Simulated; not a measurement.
# TeCu2Cl6, PBE: a self-consistent calculation at fixed positions

Program: an electronic-structure code (development build), plane waves with its own PAW datasets. The cell is a known structure type with other elements put in, then strained and with its atoms displaced. It was generated, and needn't be a real material.

## Input

Lengths are in Å, energies in eV and positions fractional. Keys for the starting density, mixing and convergence are left out.

```yaml
crystal:
  lattice:
    - [0.05175, 4.844556, 4.821884]
    - [4.92076, -0.027789, 4.901424]
    - [4.888599, 4.891936, 0.004371]
  atoms:
    - { symbol: Te, position: [0.99449, 0.016247, 0.997938] }
    - { symbol: Cu, position: [0.258849, 0.251015, 0.238523] }
    - { symbol: Cu, position: [0.758711, 0.737553, 0.753922] }
    - { symbol: Cl, position: [0.75325, 0.248938, 0.239898] }
    - { symbol: Cl, position: [0.24636, 0.748028, 0.250153] }
    - { symbol: Cl, position: [0.245109, 0.743529, 0.766921] }
    - { symbol: Cl, position: [0.765751, 0.246627, 0.745955] }
    - { symbol: Cl, position: [0.245032, 0.248034, 0.750105] }
    - { symbol: Cl, position: [0.759027, 0.758303, 0.237065] }
kpoints:
  mp_grid: { grid: [3, 3, 3], shift: [0.0, 0.0, 0.0] }
magnetization:
  spin_polarized: false
scf:
  occupations: { method: fermi_dirac }
  lower_state_search: "off"
hamiltonian:
  pseudopotentials: { kind: paw }
  xc: pbe
basis:
  ecutwfc: 420
```

## Result

- Free energy: -26706.3219 eV per cell, -2967.3691 eV per atom (its zero depends on the PAW datasets)
- Energy extrapolated to zero smearing: -26706.2991 eV per cell
- Valence electrons: 96
- k-points at the start of the run: 14
- Spin: not polarised

Electrons near each atom are the smooth valence density's integral over a sphere (radii in Å: Te 1.40, Cu 1.40, Cl 1.28). The spheres may overlap, only waves up to 11 Å⁻¹ are summed, and the values aren't ionic charges.

| Atom | Electrons |
|---|---|
| Te 1 | 14.28 |
| Cu 2 | 17.67 |
| Cu 3 | 17.67 |
| Cl 4 | 6.26 |
| Cl 5 | 6.20 |
| Cl 6 | 6.20 |
| Cl 7 | 6.24 |
| Cl 8 | 6.25 |
| Cl 9 | 6.23 |

Long-wave Fourier components of the smooth valence density, as its integral over the cell times exp(-iG·r), in electrons:

| h k l | d, Å | Re | Im |
|---|---|---|---|
| 0 1 0 | 5.681 | 11.9 | -1.28 |
| 1 1 1 | 5.638 | 14.3 | -0.67 |
| 0 0 1 | 5.631 | 16.1 | 0.20 |
| 1 0 0 | 5.558 | 14.6 | 0.35 |
| 1 0 1 | 4.882 | -10.4 | 2.06 |
| 0 1 1 | 4.878 | -10.4 | -2.62 |
| 1 1 0 | 4.859 | -10.4 | 0.25 |
| 1 2 1 | 3.473 | 32.4 | -0.47 |
| 0 1 -1 | 3.471 | 32.3 | 0.03 |
| 1 1 2 | 3.458 | 32.5 | 0.92 |
| 1 -1 0 | 3.443 | 32.3 | -0.72 |
| 2 1 1 | 3.417 | 32.5 | -1.23 |
| 1 0 -1 | 3.413 | 32.4 | -2.38 |
| 1 2 0 | 2.958 | 9.94 | -1.45 |

This state isn't known to be the ground state.
